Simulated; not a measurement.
# Rh3Pa, r2SCAN with spin-orbit coupling: a self-consistent calculation at fixed positions

Program: an electronic-structure code (development build), plane waves with its own PAW datasets. The cell matches entry 1523566 of the Crystallography Open Database, at 1.040 times its volume per atom.

## Input

Lengths are in Å, energies in eV and positions fractional. Keys for the starting density, mixing and convergence are left out.

```yaml
crystal:
  lattice:
    - [4.090641, 0.0, 0.0]
    - [0.0, 4.090641, 0.0]
    - [0.0, 0.0, 4.090641]
  atoms:
    - { symbol: Rh, position: [0.0, 0.5, 0.5], spin: 1, spin_axis: [0.0, 0.0, 1.0] }
    - { symbol: Rh, position: [0.5, 0.0, 0.5], spin: 1, spin_axis: [0.0, 0.0, 1.0] }
    - { symbol: Rh, position: [0.5, 0.5, 0.0], spin: 1, spin_axis: [0.0, 0.0, 1.0] }
    - { symbol: Pa, position: [0.0, 0.0, 0.0] }
kpoints:
  mp_grid: { grid: [5, 5, 5], shift: [0.5, 0.5, 0.5] }
magnetization:
  noncollinear: true
  spin_orbit: true
scf:
  occupations: { method: fermi_dirac }
hamiltonian:
  pseudopotentials: { kind: paw_fr }
  xc: r2scan
basis:
  ecutwfc: 500
```

## Result

- Free energy: -32856.1132 eV per cell, -8214.0283 eV per atom (its zero depends on the PAW datasets)
- Energy extrapolated to zero smearing: -32856.0536 eV per cell
- Valence electrons: 64
- k-points at the start of the run: 18
- Spin: spinor wavefunctions, with every site's spin moment under 0.01 μB

Electrons near each atom are the smooth valence density's integral over a sphere (radii in Å: Rh 1.40, Pa 1.40). The spheres may overlap, only waves up to 11 Å⁻¹ are summed, and the values aren't ionic charges.

| Atom | Electrons |
|---|---|
| Rh 1 | 16.36 |
| Rh 2 | 16.36 |
| Rh 3 | 16.36 |
| Pa 4 | 9.80 |

Long-wave Fourier components of the smooth valence density, as its integral over the cell times exp(-iG·r), in electrons:

| h k l | d, Å | Re | Im |
|---|---|---|---|
| 0 0 1 | 4.091 | -5.91 | 0.00 |
| 0 1 0 | 4.091 | -5.91 | 0.00 |
| 1 0 0 | 4.091 | -5.91 | 0.00 |
| 0 1 1 | 2.893 | -6.07 | 0.00 |
| 0 1 -1 | 2.893 | -6.07 | 0.00 |
| 1 0 1 | 2.893 | -6.07 | 0.00 |
| 1 0 -1 | 2.893 | -6.07 | 0.00 |
| 1 1 0 | 2.893 | -6.07 | 0.00 |
| 1 -1 0 | 2.893 | -6.07 | 0.00 |
| 1 1 1 | 2.362 | 27.8 | 0.00 |
| 1 1 -1 | 2.362 | 27.8 | 0.00 |
| 1 -1 1 | 2.362 | 27.8 | 0.00 |
| 1 -1 -1 | 2.362 | 27.8 | 0.00 |
| 0 0 2 | 2.045 | 22.4 | 0.00 |

This state isn't known to be the ground state.
